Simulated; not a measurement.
# Sb8Mn8, r2SCAN: a self-consistent calculation at fixed positions

Program: an electronic-structure code (development build), plane waves with its own PAW datasets. The cell is a known structure type with other elements put in, at an estimated volume. It was generated, and needn't be a real material.

## Input

Lengths are in Å, energies in eV and positions fractional. Keys for the starting density, mixing and convergence are left out.

```yaml
crystal:
  lattice:
    - [6.125554, 0.0, 0.0]
    - [0.0, 5.940287, 0.0]
    - [1.403009, 0.0, 10.469021]
  atoms:
    - { symbol: Sb, position: [0.95524, 0.5969, 0.21589] }
    - { symbol: Sb, position: [0.54476, 0.0969, 0.28411] }
    - { symbol: Sb, position: [0.04476, 0.4031, 0.78411] }
    - { symbol: Sb, position: [0.45524, 0.9031, 0.71589] }
    - { symbol: Sb, position: [0.79998, 0.33027, 0.37083] }
    - { symbol: Sb, position: [0.70002, 0.83027, 0.12917] }
    - { symbol: Sb, position: [0.20002, 0.66973, 0.62917] }
    - { symbol: Sb, position: [0.29998, 0.16973, 0.87083] }
    - { symbol: Mn, position: [0.11954, 0.09726, 0.16633] }
    - { symbol: Mn, position: [0.38046, 0.59726, 0.33367] }
    - { symbol: Mn, position: [0.88046, 0.90274, 0.83367] }
    - { symbol: Mn, position: [0.61954, 0.40274, 0.66633] }
    - { symbol: Mn, position: [0.71163, 0.3301, 0.02977] }
    - { symbol: Mn, position: [0.78837, 0.8301, 0.47023] }
    - { symbol: Mn, position: [0.28837, 0.6699, 0.97023] }
    - { symbol: Mn, position: [0.21163, 0.1699, 0.52977] }
kpoints:
  mp_grid: { grid: [3, 3, 2], shift: [0.5, 0.0, 0.5] }
magnetization:
  spin_polarized: false
scf:
  occupations: { method: fermi_dirac }
  lower_state_search: "off"
hamiltonian:
  pseudopotentials: { kind: paw }
  xc: r2scan
basis:
  ecutwfc: 500
```

## Result

- Free energy: -83180.1690 eV per cell, -5198.7606 eV per atom (its zero depends on the PAW datasets)
- Energy extrapolated to zero smearing: -83179.6604 eV per cell
- Valence electrons: 240
- k-points at the start of the run: 6
- Spin: not polarised

Electrons near each atom are the smooth valence density's integral over a sphere (radii in Å: Sb 1.40, Mn 1.40). The spheres may overlap, only waves up to 11 Å⁻¹ are summed, and the values aren't ionic charges.

| Atom | Electrons |
|---|---|
| Sb 1 | 13.54 |
| Sb 2 | 13.54 |
| Sb 3 | 13.54 |
| Sb 4 | 13.54 |
| Sb 5 | 13.51 |
| Sb 6 | 13.51 |
| Sb 7 | 13.51 |
| Sb 8 | 13.51 |
| Mn 9 | 13.88 |
| Mn 10 | 13.88 |
| Mn 11 | 13.88 |
| Mn 12 | 13.88 |
| Mn 13 | 13.86 |
| Mn 14 | 13.86 |
| Mn 15 | 13.86 |
| Mn 16 | 13.86 |

Long-wave Fourier components of the smooth valence density, as its integral over the cell times exp(-iG·r), in electrons:

| h k l | d, Å | Re | Im |
|---|---|---|---|
| 1 0 1 | 5.584 | 32.9 | 0.00 |
| 0 0 2 | 5.234 | -24.2 | 0.00 |
| 0 1 1 | 5.167 | 4.47 | 0.00 |
| 0 1 -1 | 5.167 | 4.47 | 0.00 |
| 1 0 -1 | 4.973 | -18.4 | 0.00 |
| 1 1 0 | 4.246 | -6.88 | 0.00 |
| 1 -1 0 | 4.246 | -6.88 | 0.00 |
| 1 1 1 | 4.069 | 3.60 | 0.00 |
| 1 -1 1 | 4.069 | -3.60 | 0.00 |
| 0 1 2 | 3.927 | 8.62 | 0.00 |
| 0 1 -2 | 3.927 | -8.62 | 0.00 |
| 1 1 -1 | 3.813 | 5.35 | 0.00 |
| 1 -1 -1 | 3.813 | -5.35 | 0.00 |
| 1 1 2 | 3.458 | 5.09 | 0.00 |

This state isn't known to be the ground state.
